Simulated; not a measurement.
# GdSe, PBE: a self-consistent calculation at fixed positions

Program: an electronic-structure code (development build), plane waves with its own PAW datasets. The cell is a known structure type with other elements put in, then strained and with its atoms displaced. It was generated, and needn't be a real material.

## Input

Lengths are in Å, energies in eV and positions fractional. Keys for the starting density, mixing and convergence are left out.

```yaml
crystal:
  lattice:
    - [0.084427, 2.852094, 2.728317]
    - [2.892456, -0.002668, 2.815412]
    - [2.904378, 2.95111, -0.01459]
  atoms:
    - { symbol: Gd, position: [0.959535, 0.011348, 0.954875] }
    - { symbol: Se, position: [0.515223, 0.543237, 0.486052] }
kpoints:
  mp_grid: { grid: [6, 5, 5], shift: [0.5, 0.5, 0.0] }
magnetization:
  spin_polarized: false
scf:
  occupations: { method: fermi_dirac }
  lower_state_search: "off"
hamiltonian:
  pseudopotentials: { kind: paw }
  xc: pbe
basis:
  ecutwfc: 420
```

## Result

- Free energy: -14797.6995 eV per cell, -7398.8497 eV per atom (its zero depends on the PAW datasets)
- Energy extrapolated to zero smearing: -14797.3026 eV per cell
- Valence electrons: 34
- k-points at the start of the run: 75
- Spin: not polarised

Electrons near each atom are the smooth valence density's integral over a sphere (radii in Å: Gd 1.40, Se 1.40). The spheres may overlap, only waves up to 11 Å⁻¹ are summed, and the values aren't ionic charges.

| Atom | Electrons |
|---|---|
| Gd 1 | 16.07 |
| Se 2 | 15.33 |

Long-wave Fourier components of the smooth valence density, as its integral over the cell times exp(-iG·r), in electrons:

| h k l | d, Å | Re | Im |
|---|---|---|---|
| 0 0 1 | 3.330 | -0.60 | 2.20 |
| 0 1 0 | 3.316 | 0.21 | 2.32 |
| 1 1 1 | 3.309 | -0.96 | 8.40 |
| 1 0 0 | 3.181 | -0.56 | 3.89 |
| 1 0 1 | 2.900 | 19.5 | 5.17 |
| 0 1 1 | 2.854 | 20.3 | 0.19 |
| 1 1 0 | 2.777 | 19.3 | -1.94 |
| 1 1 2 | 2.070 | 13.0 | 3.22 |
| 0 1 -1 | 2.043 | 13.8 | -5.17 |
| 1 2 1 | 2.018 | 12.9 | -1.53 |
| 1 -1 0 | 2.001 | 13.9 | 3.48 |
| 2 1 1 | 1.970 | 12.0 | 1.46 |
| 1 0 -1 | 1.964 | 13.9 | -1.58 |
| 1 0 2 | 1.770 | -3.09 | 3.40 |

This state isn't known to be the ground state.
